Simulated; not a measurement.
# HoH2, RPBE +U with spin-orbit coupling: a self-consistent calculation at fixed positions

Program: an electronic-structure code (development build), plane waves with its own PAW datasets. The cell is a known structure type with other elements put in, then strained and with its atoms displaced. It was generated, and needn't be a real material.

## Input

Lengths are in Å, energies in eV and positions fractional. Keys for the starting density, mixing and convergence are left out.

```yaml
crystal:
  lattice:
    - [0.113725, 2.569932, 2.46675]
    - [2.751376, 0.0098, 2.570676]
    - [2.742373, 2.664854, 0.018803]
  atoms:
    - { symbol: Ho, position: [0.010092, 0.994774, 0.928635], spin: 4, spin_axis: [0.03191, 0.72107, 0.69212] }
    - { symbol: H, position: [0.278655, 0.19569, 0.279685] }
    - { symbol: H, position: [0.761626, 0.738745, 0.749463] }
kpoints:
  mp_grid: { grid: [6, 6, 6], shift: [0.0, 0.0, 0.5] }
magnetization:
  noncollinear: true
  spin_orbit: true
scf:
  occupations: { method: methfessel_paxton, width: 0.1094 }
hamiltonian:
  pseudopotentials: { kind: paw_fr }
  xc: rpbe
  hubbard:
    projectors: all-electron-ortho-atomic
    sites: [{ species: Ho, l: f, u_eff: 4.53 }]
basis:
  ecutwfc: 420
```

## Result

- Free energy: -11376.7318 eV per cell, -3792.2439 eV per atom (its zero depends on the PAW datasets)
- Energy extrapolated to zero smearing: -11376.7318 eV per cell
- Valence electrons: 23
- k-points at the start of the run: 216
- Spin: spinor wavefunctions
- Total spin moment of the cell: about (-2.7, 0.5, 2.7) μB

Electrons near each atom are the smooth valence density's integral over a sphere (radii in Å: Ho 1.40, H 0.66). The spheres may overlap, only waves up to 11 Å⁻¹ are summed, and the values aren't ionic charges. The spin moments are the program's own, under a smooth weight round each atom that overlaps its neighbours', so an atom can show some of a neighbour's spin and they needn't add up to the total.

| Atom | Electrons | Spin moment (x, y, z), μB |
|---|---|---|
| Ho 1 | 18.83 | -2.61, 0.52, 2.62 |
| H 2 | 0.72 | -0.15, 0.03, 0.15 |
| H 3 | 0.70 | -0.11, 0.02, 0.11 |

Eigenvalues of the Hubbard occupation matrices (spin and orbital together):

- Ho 1 4f: 0.01 0.01 0.02 0.02 1.00 1.00 1.00 1.00 1.00 1.00 1.00 1.00 1.00 1.00

Long-wave Fourier components of the smooth valence density, as the integral over the cell of the density times exp(-iG·r), in electrons:

| h k l | d, Å | Re | Im |
|---|---|---|---|
| 1 1 1 | 3.053 | 12.4 | 5.49 |
| 0 1 0 | 3.045 | 13.7 | 0.48 |
| 0 0 1 | 3.026 | 12.0 | 5.82 |
| 1 0 0 | 2.883 | 12.9 | -0.81 |
| 0 1 1 | 2.686 | 9.58 | 5.59 |
| 1 0 1 | 2.610 | 9.90 | 4.86 |
| 1 1 0 | 2.506 | 10.4 | -0.46 |
| 1 1 2 | 1.911 | 6.61 | 6.57 |
| 1 2 1 | 1.878 | 8.61 | 3.91 |
| 0 1 -1 | 1.840 | 8.44 | -3.11 |
| 1 -1 0 | 1.835 | 9.06 | -1.07 |
| 1 0 -1 | 1.790 | 7.80 | -3.94 |
| 2 1 1 | 1.777 | 8.23 | 2.63 |
| 1 2 2 | 1.641 | 4.38 | 5.45 |

This state isn't known to be the ground state. An open f shell has many self-consistent states, and a run often ends in a higher one.
